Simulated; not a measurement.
# Ag5AuS8P2, r2SCAN: a self-consistent calculation at fixed positions

Program: an electronic-structure code (development build), plane waves with its own PAW datasets. The cell is a crystal's, with a point defect. It was generated, and needn't be a real material.

## Input

Lengths are in Å, energies in eV and positions fractional. Keys for the starting density, mixing and convergence are left out.

```yaml
crystal:
  lattice:
    - [7.723319, -0.001512, 0.015256]
    - [-0.001356, 6.751215, 0.156038]
    - [0.012978, 0.14795, 6.549771]
  atoms:
    - { symbol: Ag, position: [0.505149, 0.657393, 0.388901] }
    - { symbol: Ag, position: [0.003209, 0.364678, 0.854427] }
    - { symbol: Ag, position: [0.757534, 0.189441, 0.435608] }
    - { symbol: Ag, position: [0.720019, 0.820054, 0.937469] }
    - { symbol: Ag, position: [0.241579, 0.201236, 0.43949] }
    - { symbol: Au, position: [0.290638, 0.782688, 0.917366] }
    - { symbol: S, position: [0.769281, 0.843486, 0.310153] }
    - { symbol: S, position: [0.725892, 0.142238, 0.819032] }
    - { symbol: S, position: [0.199136, 0.846501, 0.315644] }
    - { symbol: S, position: [0.275283, 0.155756, 0.81536] }
    - { symbol: S, position: [0.008894, 0.676316, 0.724932] }
    - { symbol: S, position: [0.504353, 0.31568, 0.234289] }
    - { symbol: S, position: [0.00186, 0.455801, 0.282633] }
    - { symbol: S, position: [0.490527, 0.582102, 0.795166] }
    - { symbol: P, position: [0.996713, 0.714054, 0.41536] }
    - { symbol: P, position: [0.504351, 0.293718, 0.920814] }
kpoints:
  mp_grid: { grid: [3, 3, 3], shift: [0.0, 0.0, 0.5] }
magnetization:
  spin_polarized: false
scf:
  occupations: { method: fermi_dirac }
  lower_state_search: "off"
hamiltonian:
  pseudopotentials: { kind: paw }
  xc: r2scan
total_charge: -1
basis:
  ecutwfc: 500
```

## Result

- Free energy: -59940.4804 eV per cell, -3746.2800 eV per atom (its zero depends on the PAW datasets)
- Energy extrapolated to zero smearing: -59940.4187 eV per cell
- Valence electrons: 173
- k-points at the start of the run: 14
- Spin: not polarised

Electrons near each atom are the smooth valence density's integral over a sphere (radii in Å: Ag 1.40, Au 1.40, S 1.32, P 1.39). The spheres may overlap, only waves up to 11 Å⁻¹ are summed, and the values aren't ionic charges.

| Atom | Electrons |
|---|---|
| Ag 1 | 18.04 |
| Ag 2 | 18.17 |
| Ag 3 | 18.08 |
| Ag 4 | 18.17 |
| Ag 5 | 18.06 |
| Au 6 | 17.95 |
| S 7 | 5.62 |
| S 8 | 5.60 |
| S 9 | 5.68 |
| S 10 | 5.50 |
| S 11 | 5.69 |
| S 12 | 5.58 |
| S 13 | 5.56 |
| S 14 | 5.69 |
| P 15 | 5.97 |
| P 16 | 5.34 |

Long-wave Fourier components of the smooth valence density, as its integral over the cell times exp(-iG·r), in electrons:

| h k l | d, Å | Re | Im |
|---|---|---|---|
| 1 0 0 | 7.723 | -5.26 | 0.56 |
| 0 1 0 | 6.746 | -2.32 | 2.53 |
| 0 0 1 | 6.545 | -3.48 | 4.05 |
| 1 -1 0 | 5.082 | -3.15 | 25.5 |
| 1 1 0 | 5.079 | -4.04 | -14.6 |
| 1 0 1 | 5.003 | 7.37 | 14.5 |
| 1 0 -1 | 4.983 | 0.81 | -12.2 |
| 0 1 1 | 4.808 | -2.05 | 23.4 |
| 0 1 -1 | 4.594 | 0.98 | 27.5 |
| 1 1 1 | 4.087 | -8.39 | -8.71 |
| 1 -1 -1 | 4.077 | -6.46 | 18.4 |
| 1 -1 1 | 3.954 | -17.7 | -8.21 |
| 1 1 -1 | 3.943 | -14.7 | 10.5 |
| 2 0 0 | 3.862 | -19.8 | -1.79 |

This state isn't known to be the ground state.
